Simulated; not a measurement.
# KAlSe2O8, PBE: a self-consistent calculation at fixed positions

Program: an electronic-structure code (development build), plane waves with its own PAW datasets. The cell is a known structure type with other elements put in, then strained and with its atoms displaced. It was generated, and needn't be a real material.

## Input

Lengths are in Å, energies in eV and positions fractional. Keys for the starting density, mixing and convergence are left out.

```yaml
crystal:
  lattice:
    - [4.703351, -2.1e-05, 7.3e-05]
    - [-2.351694, 4.073313, -1.0e-05]
    - [0.000124, 5.3e-05, 7.955376]
  atoms:
    - { symbol: K, position: [0.997366, 0.986874, 0.996227] }
    - { symbol: Al, position: [0.987471, 0.960516, 0.529376] }
    - { symbol: Se, position: [0.332728, 0.670924, 0.21259] }
    - { symbol: Se, position: [0.660345, 0.337599, 0.789367] }
    - { symbol: O, position: [0.333051, 0.661263, 0.020055] }
    - { symbol: O, position: [0.704509, 0.382221, 0.976742] }
    - { symbol: O, position: [0.302844, 0.337561, 0.321568] }
    - { symbol: O, position: [0.658939, 0.973199, 0.327397] }
    - { symbol: O, position: [0.009811, 0.648084, 0.310603] }
    - { symbol: O, position: [0.349845, 0.306691, 0.674975] }
    - { symbol: O, position: [0.975084, 0.651936, 0.675996] }
    - { symbol: O, position: [0.686965, 0.030879, 0.692319] }
kpoints:
  mp_grid: { grid: [5, 5, 3], shift: [0.0, 0.0, 0.0] }
magnetization:
  spin_polarized: false
scf:
  occupations: { method: fermi_dirac }
  lower_state_search: "off"
hamiltonian:
  pseudopotentials: { kind: paw }
  xc: pbe
basis:
  ecutwfc: 420
```

## Result

- Free energy: -17542.9313 eV per cell, -1461.9109 eV per atom (its zero depends on the PAW datasets)
- Energy extrapolated to zero smearing: -17542.9296 eV per cell
- Valence electrons: 92
- k-points at the start of the run: 38
- Spin: not polarised

Electrons near each atom are the smooth valence density's integral over a sphere (radii in Å: K 1.40, Al 1.40, Se 1.40, O 0.95). The spheres may overlap, only waves up to 11 Å⁻¹ are summed, and the values aren't ionic charges.

| Atom | Electrons |
|---|---|
| K 1 | 7.96 |
| Al 2 | 2.22 |
| Se 3 | 18.13 |
| Se 4 | 18.40 |
| O 5 | 5.94 |
| O 6 | 5.97 |
| O 7 | 5.68 |
| O 8 | 5.66 |
| O 9 | 5.75 |
| O 10 | 5.79 |
| O 11 | 5.80 |
| O 12 | 5.77 |

Long-wave Fourier components of the smooth valence density, as its integral over the cell times exp(-iG·r), in electrons:

| h k l | d, Å | Re | Im |
|---|---|---|---|
| 0 0 1 | 7.955 | 9.60 | 0.56 |
| 0 1 0 | 4.073 | -12.1 | 0.99 |
| 1 -1 0 | 4.073 | -9.89 | -0.98 |
| 1 0 0 | 4.073 | -8.69 | 0.87 |
| 0 0 2 | 3.978 | -24.6 | 0.62 |
| 0 1 1 | 3.626 | 19.1 | 2.58 |
| 1 -1 1 | 3.626 | 21.6 | 0.62 |
| 1 0 1 | 3.626 | -24.3 | -0.18 |
| 0 1 -1 | 3.626 | -25.9 | 0.95 |
| 1 -1 -1 | 3.626 | -25.7 | -1.86 |
| 1 0 -1 | 3.626 | 21.3 | 1.33 |
| 1 0 2 | 2.846 | 0.68 | -0.24 |
| 0 1 2 | 2.846 | 17.5 | 0.99 |
| 1 -1 2 | 2.846 | 17.6 | -0.03 |

This state isn't known to be the ground state.
